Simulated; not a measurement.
# PaNa3F8, r2SCAN: a self-consistent calculation at fixed positions

Program: an electronic-structure code (development build), plane waves with its own PAW datasets. The cell is strained, with displaced atoms. It was generated, and needn't be a real material.

## Input

Lengths are in Å, energies in eV and positions fractional. Keys for the starting density, mixing and convergence are left out.

```yaml
crystal:
  lattice:
    - [0.038049, 5.727499, 0.051153]
    - [5.478846, 0.038049, -0.072975]
    - [2.83119, 2.831785, -5.477097]
  atoms:
    - { symbol: Pa, position: [0.961352, 0.985899, 0.016593] }
    - { symbol: Na, position: [0.26017, 0.750761, 0.501315] }
    - { symbol: Na, position: [0.785142, 0.284842, 0.485423] }
    - { symbol: Na, position: [0.542903, 0.527841, 0.986053] }
    - { symbol: F, position: [0.310028, 0.323411, 0.780826] }
    - { symbol: F, position: [0.316939, 0.865281, 0.777717] }
    - { symbol: F, position: [0.915768, 0.927724, 0.704358] }
    - { symbol: F, position: [0.845806, 0.3832, 0.787322] }
    - { symbol: F, position: [0.678702, 0.088462, 0.253829] }
    - { symbol: F, position: [0.648979, 0.655309, 0.226079] }
    - { symbol: F, position: [0.150262, 0.583055, 0.235012] }
    - { symbol: F, position: [0.088485, 0.084744, 0.287954] }
kpoints:
  mp_grid: { grid: [4, 4, 4], shift: [0.0, 0.5, 0.0] }
magnetization:
  spin_polarized: false
scf:
  occupations: { method: fermi_dirac }
  lower_state_search: "off"
hamiltonian:
  pseudopotentials: { kind: paw }
  xc: r2scan
basis:
  ecutwfc: 500
```

## Result

- Free energy: -24619.2775 eV per cell, -2051.6065 eV per atom (its zero depends on the PAW datasets)
- Energy extrapolated to zero smearing: -24619.2775 eV per cell
- Valence electrons: 96
- k-points at the start of the run: 32
- Spin: not polarised

Electrons near each atom are the smooth valence density's integral over a sphere (radii in Å: Pa 1.40, Na 1.40, F 0.96). The spheres may overlap, only waves up to 11 Å⁻¹ are summed, and the values aren't ionic charges.

| Atom | Electrons |
|---|---|
| Pa 1 | 9.65 |
| Na 2 | 8.30 |
| Na 3 | 8.39 |
| Na 4 | 8.37 |
| F 5 | 6.73 |
| F 6 | 6.72 |
| F 7 | 6.72 |
| F 8 | 6.74 |
| F 9 | 6.79 |
| F 10 | 6.79 |
| F 11 | 6.71 |
| F 12 | 6.71 |

Long-wave Fourier components of the smooth valence density, as its integral over the cell times exp(-iG·r), in electrons:

| h k l | d, Å | Re | Im |
|---|---|---|---|
| 0 0 1 | 5.464 | 2.81 | -1.17 |
| 1 0 0 | 5.111 | 9.05 | 2.74 |
| 1 0 1 | 5.034 | 2.69 | 3.02 |
| 0 1 1 | 4.950 | 0.49 | 0.98 |
| 0 1 0 | 4.845 | 3.11 | 1.67 |
| 1 1 1 | 3.986 | 0.32 | 1.69 |
| 1 -1 0 | 3.931 | 1.09 | 4.44 |
| 1 -1 -1 | 3.240 | 14.2 | -0.38 |
| 1 1 2 | 3.230 | 29.6 | -3.18 |
| 1 1 0 | 3.210 | 27.3 | -5.58 |
| 1 -1 1 | 3.144 | 29.3 | -0.98 |
| 1 0 -1 | 3.100 | -11.2 | 2.39 |
| 0 1 2 | 3.071 | 1.72 | -0.35 |
| 1 0 2 | 3.048 | -2.31 | 1.45 |

This state isn't known to be the ground state.
